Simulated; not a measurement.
# PdS2Cr, a composed functional: a self-consistent calculation at fixed positions

Program: an electronic-structure code (development build), plane waves with its own PAW datasets. The cell is a known structure type with other elements put in, then strained and with its atoms displaced. It was generated, and needn't be a real material.

## Input

Lengths are in Å, energies in eV and positions fractional. Keys for the starting density, mixing and convergence are left out.

```yaml
crystal:
  lattice:
    - [1.706931, 3.056753, 0.056281]
    - [-1.748821, 3.080939, 0.013704]
    - [0.097481, -1.966639, 6.465382]
  atoms:
    - { symbol: Pd, position: [0.092794, 0.99162, 0.993255], spin: 1.0 }
    - { symbol: S, position: [0.203524, 0.055762, 0.416759] }
    - { symbol: S, position: [0.271876, 0.255985, 0.746542] }
    - { symbol: Cr, position: [0.843639, 0.877144, 0.550427], spin: 3.0 }
kpoints:
  mp_grid: { grid: [6, 6, 3], shift: [0, 0, 0] }
magnetization:
  spin_polarized: true
scf:
  occupations: { method: fermi_dirac }
hamiltonian:
  pseudopotentials: { kind: paw }
  xc: { preset: r2scan0, exx: 0.338 }
basis:
  ecutwfc: 500
```

## Result

- Free energy: -12175.0218 eV per cell, -3043.7554 eV per atom (its zero depends on the PAW datasets)
- Energy extrapolated to zero smearing: -12175.0200 eV per cell
- Valence electrons: 44
- k-points at the start of the run: 56
- Spin: collinear
- Total spin moment of the cell: about 3.6 μB

Electrons near each atom are the smooth valence density's integral over a sphere (radii in Å: Pd 1.40, S 1.32, Cr 1.40). The spheres may overlap, only waves up to 11 Å⁻¹ are summed, and the values aren't ionic charges. The spin moments are the program's own, from other spheres that don't overlap.

| Atom | Electrons | Spin moment, μB |
|---|---|---|
| Pd 1 | 17.23 | 0.08 |
| S 2 | 5.93 | -0.07 |
| S 3 | 5.71 | -0.04 |
| Cr 4 | 14.18 | 2.83 |

Long-wave Fourier components of the smooth valence density, as its integral over the cell times exp(-iG·r), in electrons:

| h k l | d, Å | Re | Im |
|---|---|---|---|
| 0 0 1 | 6.486 | -0.12 | 7.10 |
| 0 0 2 | 3.243 | 18.9 | -2.35 |
| 1 1 -1 | 3.019 | 16.4 | -9.98 |
| 0 1 0 | 2.988 | 20.8 | 3.74 |
| 1 0 0 | 2.972 | 15.3 | -3.54 |
| 1 1 0 | 2.946 | 5.66 | 1.20 |
| 0 1 -1 | 2.901 | 3.14 | -6.02 |
| 1 0 -1 | 2.833 | 4.91 | -12.7 |
| 1 0 1 | 2.588 | 2.67 | -9.39 |
| 1 1 -2 | 2.567 | 2.32 | -1.52 |
| 0 1 1 | 2.559 | 2.53 | -2.98 |
| 1 1 1 | 2.438 | 6.58 | -12.7 |
| 0 1 -2 | 2.402 | 11.4 | 7.55 |
| 1 0 -2 | 2.334 | 6.17 | 2.34 |

This state isn't known to be the ground state. A hybrid can settle in a wrong state on a partly filled d or f shell, so these values are doubtful.
